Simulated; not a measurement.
# Eu6Nb6O18, a composed functional: a self-consistent calculation at fixed positions

Program: an electronic-structure code (development build), plane waves with its own PAW datasets. The cell is a slab in vacuum. It was generated, and needn't be a real material.

## Input

Lengths are in Å, energies in eV and positions fractional. Keys for the starting density, mixing and convergence are left out.

```yaml
crystal:
  lattice:
    - [8.379917, 0.0, 0.0]
    - [0.072007, 5.75238, 0.0]
    - [0.0, 0.0, 24.37464446]
  atoms:
    - { symbol: Eu, position: [0.395825, 0.125143, 0.35656404] }
    - { symbol: Eu, position: [0.861318, 0.638238, 0.47131681] }
    - { symbol: Eu, position: [0.341164, 0.123882, 0.58992661] }
    - { symbol: Eu, position: [0.884286, 0.122352, 0.35342239] }
    - { symbol: Eu, position: [0.364165, 0.61487, 0.47066213] }
    - { symbol: Eu, position: [0.847299, 0.114738, 0.59297651] }
    - { symbol: Nb, position: [0.621874, 0.645788, 0.35283877] }
    - { symbol: Nb, position: [0.106202, 0.128223, 0.47776221] }
    - { symbol: Nb, position: [0.602824, 0.605036, 0.5907855] }
    - { symbol: Nb, position: [0.125255, 0.639816, 0.35786305] }
    - { symbol: Nb, position: [0.616961, 0.107041, 0.47076768] }
    - { symbol: Nb, position: [0.095149, 0.60421, 0.59261985] }
    - { symbol: O, position: [0.872017, 0.623511, 0.35738498] }
    - { symbol: O, position: [0.373205, 0.105632, 0.47567744] }
    - { symbol: O, position: [0.846449, 0.614243, 0.5975917] }
    - { symbol: O, position: [0.398036, 0.663546, 0.34872304] }
    - { symbol: O, position: [0.87609, 0.126584, 0.46930861] }
    - { symbol: O, position: [0.355868, 0.617502, 0.58870141] }
    - { symbol: O, position: [0.606214, 0.880772, 0.42008263] }
    - { symbol: O, position: [0.087481, 0.345774, 0.53087213] }
    - { symbol: O, position: [0.563245, 0.872068, 0.6491715] }
    - { symbol: O, position: [0.150606, 0.376659, 0.41258794] }
    - { symbol: O, position: [0.618509, 0.87633, 0.53341152] }
    - { symbol: O, position: [0.094062, 0.377539, 0.64615472] }
    - { symbol: O, position: [0.13047, 0.875287, 0.41261968] }
    - { symbol: O, position: [0.619298, 0.341838, 0.52865974] }
    - { symbol: O, position: [0.1051, 0.850004, 0.65072714] }
    - { symbol: O, position: [0.613996, 0.375704, 0.40902341] }
    - { symbol: O, position: [0.081379, 0.878463, 0.53410829] }
    - { symbol: O, position: [0.571439, 0.373919, 0.65127697] }
kpoints:
  mp_grid: { grid: [2, 3, 1], shift: [0.0, 0.0, 0.0] }
magnetization:
  spin_polarized: false
scf:
  occupations: { method: fermi_dirac }
  lower_state_search: "off"
hamiltonian:
  pseudopotentials: { kind: paw }
  xc:
    exchange: { pbe: { weight: 1.0, kappa: 0.722, mu: 0.2106 } }
    correlation: pbe
efield:
  axis: 3
  dipole_correction: true
basis:
  ecutwfc: 420
```

## Result

- Free energy: -89970.8738 eV per cell, -2999.0291 eV per atom (its zero depends on the PAW datasets)
- Energy extrapolated to zero smearing: -89968.2087 eV per cell
- Valence electrons: 288
- k-points at the start of the run: 4
- Spin: not polarised

Electrons near each atom are the smooth valence density's integral over a sphere (radii in Å: Eu 1.40, Nb 1.40, O 0.95). The spheres may overlap, only waves up to 11 Å⁻¹ are summed, and the values aren't ionic charges.

| Atom | Electrons |
|---|---|
| Eu 1 | 14.68 |
| Eu 2 | 14.68 |
| Eu 3 | 14.53 |
| Eu 4 | 14.67 |
| Eu 5 | 14.67 |
| Eu 6 | 14.53 |
| Nb 7 | 11.66 |
| Nb 8 | 12.14 |
| Nb 9 | 11.58 |
| Nb 10 | 11.57 |
| Nb 11 | 12.22 |
| Nb 12 | 11.88 |
| O 13 | 5.63 |
| O 14 | 5.66 |
| O 15 | 5.66 |
| O 16 | 5.69 |
| O 17 | 5.72 |
| O 18 | 5.62 |
| O 19 | 5.82 |
| O 20 | 5.82 |
| O 21 | 5.43 |
| O 22 | 5.66 |
| O 23 | 5.70 |
| O 24 | 5.60 |
| O 25 | 5.71 |
| O 26 | 5.72 |
| O 27 | 5.48 |
| O 28 | 5.65 |
| O 29 | 5.71 |
| O 30 | 5.47 |

Long-wave Fourier components of the smooth valence density, as its integral over the cell times exp(-iG·r), in electrons:

| h k l | d, Å | Re | Im |
|---|---|---|---|
| 0 0 1 | 24.375 | -231 | -17.9 |
| 0 0 2 | 12.187 | 101 | 16.3 |
| 1 0 0 | 8.379 | -2.01 | 0.84 |
| 0 0 3 | 8.125 | 18.3 | 3.36 |
| 1 0 1 | 7.924 | 2.46 | 1.48 |
| 1 0 -1 | 7.924 | -0.95 | -3.02 |
| 1 0 2 | 6.905 | 0.22 | -2.61 |
| 1 0 -2 | 6.905 | 3.23 | 4.14 |
| 0 0 4 | 6.094 | -62.9 | -20.3 |
| 1 0 3 | 5.833 | -3.39 | 1.91 |
| 1 0 -3 | 5.833 | -2.48 | -4.16 |
| 0 1 0 | 5.752 | 0.97 | 4.32 |
| 0 1 1 | 5.599 | 0.73 | -4.40 |
| 0 1 -1 | 5.599 | -4.82 | 1.30 |

This state isn't known to be the ground state.
